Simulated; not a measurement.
# Ca2F4, a composed functional: a self-consistent calculation at fixed positions

Program: an electronic-structure code (development build), plane waves with its own PAW datasets. The cell is a known structure type with other elements put in, then strained and with its atoms displaced. It was generated, and needn't be a real material.

## Input

Lengths are in Å, energies in eV and positions fractional. Keys for the starting density, mixing and convergence are left out.

```yaml
crystal:
  lattice:
    - [-0.024211, 3.920152, 3.774801]
    - [3.754927, 0.107087, 3.643502]
    - [3.817292, 3.851219, 0.044722]
  atoms:
    - { symbol: Ca, position: [0.136667, 0.122202, 0.119026] }
    - { symbol: Ca, position: [0.89851, 0.868996, 0.853697] }
    - { symbol: F, position: [0.467779, 0.50615, 0.51253] }
    - { symbol: F, position: [0.97905, 0.494275, 0.530529] }
    - { symbol: F, position: [0.521632, 0.478828, 0.970141] }
    - { symbol: F, position: [0.462724, 0.991119, 0.525635] }
kpoints:
  mp_grid: { grid: [4, 4, 4], shift: [0.5, 0.5, 0.5] }
magnetization:
  spin_polarized: false
scf:
  occupations: { method: fermi_dirac }
  lower_state_search: "off"
hamiltonian:
  pseudopotentials: { kind: paw }
  xc: { exchange: r2scan, correlation: pbesol }
total_charge: 2
basis:
  ecutwfc: 500
```

## Result

- Free energy: -6901.4721 eV per cell, -1150.2454 eV per atom (its zero depends on the PAW datasets)
- Energy extrapolated to zero smearing: -6901.3398 eV per cell
- Valence electrons: 46
- k-points at the start of the run: 32
- Spin: not polarised

Electrons near each atom are the smooth valence density's integral over a sphere (radii in Å: Ca 1.40, F 0.96). The spheres may overlap, only waves up to 11 Å⁻¹ are summed, and the values aren't ionic charges.

| Atom | Electrons |
|---|---|
| Ca 1 | 7.99 |
| Ca 2 | 8.00 |
| F 3 | 6.46 |
| F 4 | 6.46 |
| F 5 | 6.44 |
| F 6 | 6.43 |

Long-wave Fourier components of the smooth valence density, as its integral over the cell times exp(-iG·r), in electrons:

| h k l | d, Å | Re | Im |
|---|---|---|---|
| 1 0 0 | 4.442 | -2.24 | -2.24 |
| 1 1 1 | 4.401 | 2.51 | 1.26 |
| 0 0 1 | 4.332 | -3.33 | 4.70 |
| 0 1 0 | 4.237 | -2.99 | -0.22 |
| 1 0 1 | 3.829 | -0.18 | 1.31 |
| 0 1 1 | 3.797 | -0.48 | -3.01 |
| 1 1 0 | 3.683 | 0.61 | -1.75 |
| 2 1 1 | 2.719 | -9.97 | 1.07 |
| 1 1 2 | 2.711 | -10.3 | 2.22 |
| 1 -1 0 | 2.682 | 9.72 | -2.93 |
| 1 0 -1 | 2.675 | 9.67 | 1.34 |
| 1 2 1 | 2.613 | -9.59 | -0.75 |
| 0 1 -1 | 2.594 | 9.70 | -0.10 |
| 2 1 2 | 2.331 | -15.1 | -0.59 |

This state isn't known to be the ground state.
